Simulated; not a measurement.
# Cd2N2Ca4, PBE with spin-orbit coupling: a self-consistent calculation at fixed positions

Program: an electronic-structure code (development build), plane waves with its own PAW datasets. The cell is a known structure type with other elements put in, then strained and with its atoms displaced. It was generated, and needn't be a real material.

## Input

Lengths are in Å, energies in eV and positions fractional. Keys for the starting density, mixing and convergence are left out.

```yaml
crystal:
  lattice:
    - [1.755348, 3.057358, -4.3e-05]
    - [-1.772128, 3.067045, -0.009041]
    - [0.05148, -0.030003, 20.189525]
  atoms:
    - { symbol: Cd, position: [0.333728, 0.345316, 0.761398] }
    - { symbol: Cd, position: [0.644991, 0.731118, 0.244202] }
    - { symbol: "N", position: [0.027238, 0.993254, 0.003998] }
    - { symbol: "N", position: [0.93086, 0.967247, 0.502696] }
    - { symbol: Ca, position: [0.311312, 0.300936, 0.082683] }
    - { symbol: Ca, position: [0.649657, 0.693709, 0.581137] }
    - { symbol: Ca, position: [0.309808, 0.380438, 0.412601] }
    - { symbol: Ca, position: [0.678101, 0.679225, 0.914671] }
kpoints:
  mp_grid: { grid: [6, 6, 1], shift: [0.0, 0.0, 0.0] }
magnetization:
  noncollinear: true
  spin_orbit: true
scf:
  occupations: { method: fermi_dirac, width: 0.0103 }
hamiltonian:
  pseudopotentials: { kind: paw_fr }
  xc: pbe
basis:
  ecutwfc: 420
```

## Result

- Free energy: -24551.1330 eV per cell, -3068.8916 eV per atom (its zero depends on the PAW datasets)
- Energy extrapolated to zero smearing: -24551.1315 eV per cell
- Valence electrons: 90
- k-points at the start of the run: 20
- Spin: spinor wavefunctions, with every site's spin moment under 0.01 μB

Electrons near each atom are the smooth valence density's integral over a sphere (radii in Å: Cd 1.40, N 1.02, Ca 1.40). The spheres may overlap, only waves up to 11 Å⁻¹ are summed, and the values aren't ionic charges.

| Atom | Electrons |
|---|---|
| Cd 1 | 18.58 |
| Cd 2 | 18.58 |
| N 3 | 4.53 |
| N 4 | 4.54 |
| Ca 5 | 8.46 |
| Ca 6 | 8.48 |
| Ca 7 | 8.40 |
| Ca 8 | 8.39 |

Long-wave Fourier components of the smooth valence density, as its integral over the cell times exp(-iG·r), in electrons:

| h k l | d, Å | Re | Im |
|---|---|---|---|
| 0 0 1 | 20.189 | 2.16 | -0.27 |
| 0 0 2 | 10.095 | -9.96 | 1.43 |
| 0 0 3 | 6.730 | -5.83 | 0.20 |
| 0 0 4 | 5.047 | 26.9 | -4.07 |
| 0 0 5 | 4.038 | 8.37 | -0.24 |
| 0 0 6 | 3.365 | -43.6 | -0.19 |
| 0 1 0 | 3.064 | -12.7 | 4.36 |
| 1 1 0 | 3.062 | -22.4 | 4.21 |
| 1 0 0 | 3.049 | -18.5 | -0.98 |
| 0 1 -1 | 3.032 | -13.6 | 2.67 |
| 1 1 -1 | 3.029 | 10.2 | -6.67 |
| 0 1 1 | 3.027 | 15.7 | -7.75 |
| 1 1 1 | 3.026 | -15.0 | 0.68 |
| 1 0 1 | 3.017 | 12.3 | -1.53 |

A later search on this cell and these settings reached a state 2.9 meV per atom lower, so the state above isn't the ground state.
